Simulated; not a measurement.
# B2Se4, PBE: a self-consistent calculation at fixed positions

Program: an electronic-structure code (development build), plane waves with its own PAW datasets. The cell is a known structure type with other elements put in, at an estimated volume. It was generated, and needn't be a real material.

## Input

Lengths are in Å, energies in eV and positions fractional. Keys for the starting density, mixing and convergence are left out.

```yaml
crystal:
  lattice:
    - [3.159798, 2.800231, 0.0]
    - [3.159798, -2.800231, 0.0]
    - [0.0, 0.0, -8.748695]
  atoms:
    - { symbol: B, position: [0.0, 0.0, 0.0] }
    - { symbol: B, position: [0.5, 0.5, 0.5] }
    - { symbol: Se, position: [0.21394, 0.78606, 0.87669] }
    - { symbol: Se, position: [0.28606, 0.71394, 0.37669] }
    - { symbol: Se, position: [0.78606, 0.21394, 0.12331] }
    - { symbol: Se, position: [0.71394, 0.28606, 0.62331] }
kpoints:
  mp_grid: { grid: [4, 4, 2], shift: [0.0, 0.0, 0.0] }
magnetization:
  spin_polarized: false
scf:
  occupations: { method: cold, width: 0.0277 }
  lower_state_search: "off"
hamiltonian:
  pseudopotentials: { kind: paw }
  xc: pbe
basis:
  ecutwfc: 420
```

## Result

- Free energy: -22182.4384 eV per cell, -3697.0731 eV per atom (its zero depends on the PAW datasets)
- Energy extrapolated to zero smearing: -22182.4391 eV per cell
- Valence electrons: 70
- k-points at the start of the run: 14
- Spin: not polarised

Electrons near each atom are the smooth valence density's integral over a sphere (radii in Å: B 1.15, Se 1.40). The spheres may overlap, only waves up to 11 Å⁻¹ are summed, and the values aren't ionic charges.

| Atom | Electrons |
|---|---|
| B 1 | 4.17 |
| B 2 | 4.17 |
| Se 3 | 15.33 |
| Se 4 | 15.33 |
| Se 5 | 15.33 |
| Se 6 | 15.33 |

Long-wave Fourier components of the smooth valence density, as its integral over the cell times exp(-iG·r), in electrons:

| h k l | d, Å | Re | Im |
|---|---|---|---|
| 0 0 2 | 4.374 | 5.32 | 0.00 |
| 0 1 1 | 3.780 | 11.6 | 0.00 |
| 0 1 -1 | 3.780 | 11.6 | 0.00 |
| 1 0 1 | 3.780 | 11.6 | 0.00 |
| 1 0 -1 | 3.780 | 11.6 | 0.00 |
| 1 1 0 | 3.160 | 47.8 | 0.00 |
| 0 1 2 | 3.026 | -42.6 | 0.00 |
| 0 1 -2 | 3.026 | 42.6 | 0.00 |
| 1 0 2 | 3.026 | 42.6 | 0.00 |
| 1 0 -2 | 3.026 | -42.6 | 0.00 |
| 1 -1 0 | 2.800 | -34.7 | 0.00 |
| 1 -1 1 | 2.667 | 12.4 | 0.00 |
| 1 -1 -1 | 2.667 | -12.4 | 0.00 |
| 1 1 2 | 2.561 | 3.10 | 0.00 |

This state isn't known to be the ground state.
